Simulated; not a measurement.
# Si4Pd4Ir4, a composed functional: a self-consistent calculation at fixed positions

Program: an electronic-structure code (development build), plane waves with its own PAW datasets. The cell is a known structure type with other elements put in, then strained and with its atoms displaced. It was generated, and needn't be a real material.

## Input

Lengths are in Å, energies in eV and positions fractional. Keys for the starting density, mixing and convergence are left out.

```yaml
crystal:
  lattice:
    - [0.2872, 4.731873, 3.566765]
    - [-0.135544, -4.860491, 3.737148]
    - [5.178332, 0.308456, -3.53593]
  atoms:
    - { symbol: Si, position: [0.708298, 0.314492, 0.976186] }
    - { symbol: Si, position: [0.353322, 0.73296, 0.019573] }
    - { symbol: Si, position: [0.487891, 0.612516, 0.530669] }
    - { symbol: Si, position: [0.051543, 0.932573, 0.469161] }
    - { symbol: Pd, position: [0.876595, 0.538534, 0.732505] }
    - { symbol: Pd, position: [0.798642, 0.129284, 0.258026] }
    - { symbol: Pd, position: [0.894095, 0.068028, 0.776804] }
    - { symbol: Pd, position: [0.301844, 0.119274, 0.260741] }
    - { symbol: Ir, position: [0.653686, 0.618849, 0.256302] }
    - { symbol: Ir, position: [0.375424, 0.384292, 0.735794] }
    - { symbol: Ir, position: [0.113973, 0.586003, 0.227094] }
    - { symbol: Ir, position: [0.356652, 0.891142, 0.77762] }
kpoints:
  mp_grid: { grid: [4, 4, 4], shift: [0.5, 0.0, 0.0] }
magnetization:
  spin_polarized: false
scf:
  occupations: { method: gaussian, width: 0.0151 }
  lower_state_search: "off"
hamiltonian:
  pseudopotentials: { kind: paw }
  xc: { exchange: { slater: 0.21, b88: 0.79 }, correlation: pbe }
basis:
  ecutwfc: 420
```

## Result

- Free energy: -77879.6599 eV per cell, -6489.9717 eV per atom (its zero depends on the PAW datasets)
- Energy extrapolated to zero smearing: -77879.6598 eV per cell
- Valence electrons: 156
- k-points at the start of the run: 32
- Spin: not polarised

Electrons near each atom are the smooth valence density's integral over a sphere (radii in Å: Si 1.40, Pd 1.40, Ir 1.40). The spheres may overlap, only waves up to 11 Å⁻¹ are summed, and the values aren't ionic charges.

| Atom | Electrons |
|---|---|
| Si 1 | 4.80 |
| Si 2 | 4.72 |
| Si 3 | 4.42 |
| Si 4 | 4.48 |
| Pd 5 | 17.24 |
| Pd 6 | 17.27 |
| Pd 7 | 17.44 |
| Pd 8 | 17.39 |
| Ir 9 | 16.53 |
| Ir 10 | 16.33 |
| Ir 11 | 16.36 |
| Ir 12 | 16.42 |

Long-wave Fourier components of the smooth valence density, as its integral over the cell times exp(-iG·r), in electrons:

| h k l | d, Å | Re | Im |
|---|---|---|---|
| 0 0 1 | 5.234 | 1.78 | -0.29 |
| 1 0 0 | 5.202 | 4.35 | 1.25 |
| 0 1 -1 | 5.190 | 3.73 | 1.71 |
| 0 1 0 | 5.103 | -1.89 | -5.11 |
| 1 0 -1 | 4.824 | -2.13 | -2.10 |
| 1 -1 0 | 4.779 | -2.12 | -2.53 |
| 1 -1 1 | 3.702 | -8.12 | 3.81 |
| 1 1 -1 | 3.647 | 0.63 | -7.15 |
| 1 -1 -1 | 3.379 | -7.47 | 2.92 |
| 1 0 1 | 3.102 | 1.81 | 1.25 |
| 1 1 0 | 3.058 | 1.86 | -5.32 |
| 0 1 -2 | 3.031 | -2.48 | -6.16 |
| 0 1 1 | 2.979 | 0.43 | -0.77 |
| 0 2 -1 | 2.954 | 44.8 | -13.8 |

This state isn't known to be the ground state.
